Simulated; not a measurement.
# UBr4O4Rb2, a composed functional: a self-consistent calculation at fixed positions

Program: an electronic-structure code (development build), plane waves with its own PAW datasets. The cell matches entry 4326619 of the Crystallography Open Database, at 1.000 times its volume per atom.

## Input

Lengths are in Å, energies in eV and positions fractional. Keys for the starting density, mixing and convergence are left out.

```yaml
crystal:
  lattice:
    - [6.862, 0.0, 0.0]
    - [-3.18241, 6.14999, 0.0]
    - [-1.22911, -1.20631, 7.54187]
  atoms:
    - { symbol: U, position: [0.0, 0.0, 0.5] }
    - { symbol: Br, position: [0.17431, 0.39301, 0.35587] }
    - { symbol: Br, position: [0.82569, 0.60699, 0.64413] }
    - { symbol: Br, position: [0.22613, 0.23104, 0.8447] }
    - { symbol: Br, position: [0.77387, 0.76896, 0.1553] }
    - { symbol: O, position: [0.7634, 0.0281, 0.5246] }
    - { symbol: O, position: [0.2366, 0.9719, 0.4754] }
    - { symbol: O, position: [0.2535, 0.7771, 0.0685] }
    - { symbol: O, position: [0.7465, 0.2229, 0.9315] }
    - { symbol: Rb, position: [0.57143, 0.22727, 0.24637] }
    - { symbol: Rb, position: [0.42857, 0.77273, 0.75363] }
kpoints:
  mp_grid: { grid: [3, 3, 3], shift: [0.0, 0.5, 0.0] }
magnetization:
  spin_polarized: false
scf:
  occupations: { method: fermi_dirac }
  lower_state_search: "off"
hamiltonian:
  pseudopotentials: { kind: paw }
  xc:
    exchange: { pbe: { weight: 1.0, kappa: 0.628, mu: 0.2066 } }
    correlation: pbesol
basis:
  ecutwfc: 420
```

## Result

- Free energy: -33989.3495 eV per cell, -3089.9409 eV per atom (its zero depends on the PAW datasets)
- Energy extrapolated to zero smearing: -33989.0174 eV per cell
- Valence electrons: 84
- k-points at the start of the run: 14
- Spin: not polarised

Electrons near each atom are the smooth valence density's integral over a sphere (radii in Å: U 1.40, Br 1.40, O 0.95, Rb 1.40). The spheres may overlap, only waves up to 11 Å⁻¹ are summed, and the values aren't ionic charges.

| Atom | Electrons |
|---|---|
| U 1 | 12.22 |
| Br 2 | 6.02 |
| Br 3 | 6.02 |
| Br 4 | 5.97 |
| Br 5 | 5.97 |
| O 6 | 5.86 |
| O 7 | 5.86 |
| O 8 | 5.16 |
| O 9 | 5.16 |
| Rb 10 | 7.45 |
| Rb 11 | 7.45 |

Long-wave Fourier components of the smooth valence density, as the integral over the cell of the density times exp(-iG·r), in electrons:

| h k l | d, Å | Re | Im |
|---|---|---|---|
| 0 0 1 | 7.542 | -12.9 | 0.00 |
| 0 1 0 | 6.073 | 18.1 | 0.00 |
| 1 0 0 | 5.954 | 5.41 | 0.00 |
| 1 -1 0 | 5.879 | 3.79 | 0.00 |
| 1 0 -1 | 5.249 | -13.9 | 0.00 |
| 0 1 -1 | 5.144 | -8.08 | 0.00 |
| 1 -1 -1 | 4.772 | -8.32 | 0.00 |
| 1 -1 1 | 4.512 | -18.6 | 0.00 |
| 0 1 1 | 4.402 | -16.3 | 0.00 |
| 1 0 1 | 4.253 | -11.2 | 0.00 |
| 0 0 2 | 3.771 | 7.89 | 0.00 |
| 1 0 -2 | 3.546 | 6.35 | 0.00 |
| 1 1 0 | 3.498 | 7.95 | 0.00 |
| 1 1 -1 | 3.473 | -11.5 | 0.00 |

This state isn't known to be the ground state.
